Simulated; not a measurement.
# TiGaF5, a composed functional: a self-consistent calculation at fixed positions

Program: an electronic-structure code (development build), plane waves with its own PAW datasets. The cell is a known structure type with other elements put in, at an estimated volume. It was generated, and needn't be a real material.

## Input

Lengths are in Å, energies in eV and positions fractional. Keys for the starting density, mixing and convergence are left out.

```yaml
crystal:
  lattice:
    - [0.0, 0.0, 3.578315]
    - [3.670222, -3.092016, 1.789157]
    - [3.670222, 3.092016, -1.789157]
  atoms:
    - { symbol: Ti, position: [0.0, 0.0, 0.0] }
    - { symbol: Ga, position: [0.0, 0.5, 0.5] }
    - { symbol: F, position: [0.0, 0.74, 0.74] }
    - { symbol: F, position: [0.0, 0.26, 0.26] }
    - { symbol: F, position: [0.5, 0.5, 0.5] }
    - { symbol: F, position: [0.71, 0.79, 0.21] }
    - { symbol: F, position: [0.29, 0.21, 0.79] }
kpoints:
  mp_grid: { grid: [6, 4, 4], shift: [0.5, 0.0, 0.0] }
magnetization:
  spin_polarized: false
scf:
  occupations: { method: fermi_dirac }
  lower_state_search: "off"
hamiltonian:
  pseudopotentials: { kind: paw }
  xc: { exchange: { b88: 0.59, rpw86: 0.41 }, correlation: pbe }
basis:
  ecutwfc: 420
```

## Result

- Free energy: -10375.3621 eV per cell, -1482.1946 eV per atom (its zero depends on the PAW datasets)
- Energy extrapolated to zero smearing: -10375.2261 eV per cell
- Valence electrons: 60
- k-points at the start of the run: 30
- Spin: not polarised

Electrons near each atom are the smooth valence density's integral over a sphere (radii in Å: Ti 1.40, Ga 1.40, F 0.96). The spheres may overlap, only waves up to 11 Å⁻¹ are summed, and the values aren't ionic charges.

| Atom | Electrons |
|---|---|
| Ti 1 | 11.27 |
| Ga 2 | 14.86 |
| F 3 | 6.84 |
| F 4 | 6.84 |
| F 5 | 6.87 |
| F 6 | 6.80 |
| F 7 | 6.80 |

Long-wave Fourier components of the smooth valence density, as its integral over the cell times exp(-iG·r), in electrons:

| h k l | d, Å | Re | Im |
|---|---|---|---|
| 0 0 1 | 4.729 | -5.29 | 0.00 |
| 0 1 0 | 4.729 | -5.29 | 0.00 |
| 0 1 1 | 3.670 | 24.2 | 0.00 |
| 1 0 -1 | 3.216 | -7.82 | 0.00 |
| 1 1 0 | 3.216 | -7.82 | 0.00 |
| 1 0 0 | 3.097 | 19.4 | 0.00 |
| 1 1 -1 | 3.097 | 19.4 | 0.00 |
| 0 1 -1 | 3.092 | 23.4 | 0.00 |
| 1 0 -2 | 2.367 | -2.45 | 0.00 |
| 1 -1 -1 | 2.367 | -2.45 | 0.00 |
| 1 1 1 | 2.367 | -2.45 | 0.00 |
| 1 2 0 | 2.367 | -2.45 | 0.00 |
| 0 0 2 | 2.365 | 0.95 | 0.00 |
| 0 2 0 | 2.365 | 0.95 | 0.00 |

This state isn't known to be the ground state.
